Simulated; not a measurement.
# KF3Co, r2SCAN: a self-consistent calculation at fixed positions

Program: an electronic-structure code (development build), plane waves with its own PAW datasets. The cell is strained, with displaced atoms. It was generated, and needn't be a real material.

## Input

Lengths are in Å, energies in eV and positions fractional. Keys for the starting density, mixing and convergence are left out.

```yaml
crystal:
  lattice:
    - [4.180901, 0.045999, 0.017642]
    - [0.045999, 4.098669, -0.044082]
    - [0.017642, -0.044082, 4.082664]
  atoms:
    - { symbol: K, position: [0.998611, 0.000717, 0.006527] }
    - { symbol: F, position: [0.993415, 0.484321, 0.497246] }
    - { symbol: F, position: [0.498056, 0.004574, 0.506751] }
    - { symbol: F, position: [0.488625, 0.50437, 0.01104] }
    - { symbol: Co, position: [0.496256, 0.494872, 0.513995] }
kpoints:
  mp_grid: { grid: [4, 5, 5], shift: [0.5, 0.5, 0.5] }
magnetization:
  spin_polarized: true
scf:
  occupations: { method: fermi_dirac, width: 0.0215 }
hamiltonian:
  pseudopotentials: { kind: paw }
  xc: r2scan
basis:
  ecutwfc: 500
```

## Result

- Free energy: -9107.5717 eV per cell, -1821.5143 eV per atom (its zero depends on the PAW datasets)
- Energy extrapolated to zero smearing: -9107.5717 eV per cell
- Valence electrons: 47
- k-points at the start of the run: 50
- Spin: collinear
- Total spin moment of the cell: about 3.0 μB

Electrons near each atom are the smooth valence density's integral over a sphere (radii in Å: K 1.40, F 0.96, Co 1.39). The spheres may overlap, only waves up to 11 Å⁻¹ are summed, and the values aren't ionic charges. The spin moments are the program's own, from other spheres that don't overlap.

| Atom | Electrons | Spin moment, μB |
|---|---|---|
| K 1 | 7.81 | 0.00 |
| F 2 | 6.74 | 0.06 |
| F 3 | 6.75 | 0.07 |
| F 4 | 6.75 | 0.07 |
| Co 5 | 16.30 | 2.62 |

Long-wave Fourier components of the smooth valence density, as its integral over the cell times exp(-iG·r), in electrons:

| h k l | d, Å | Re | Im |
|---|---|---|---|
| 1 0 0 | 4.180 | -13.9 | -0.54 |
| 0 1 0 | 4.097 | -13.9 | -1.11 |
| 0 0 1 | 4.082 | -13.9 | 0.69 |
| 1 1 0 | 2.959 | 11.8 | 0.27 |
| 1 0 1 | 2.933 | 11.7 | -1.45 |
| 0 1 -1 | 2.924 | 11.6 | 1.79 |
| 1 0 -1 | 2.908 | 11.7 | 1.01 |
| 1 -1 0 | 2.894 | 11.6 | 0.58 |
| 0 1 1 | 2.861 | 11.6 | 0.64 |
| 1 1 -1 | 2.407 | 7.33 | -0.15 |
| 1 1 1 | 2.385 | 7.13 | 0.55 |
| 1 -1 1 | 2.385 | 7.24 | 0.90 |
| 1 -1 -1 | 2.337 | 6.88 | 0.17 |
| 2 0 0 | 2.090 | 25.7 | 1.57 |

This state isn't known to be the ground state.
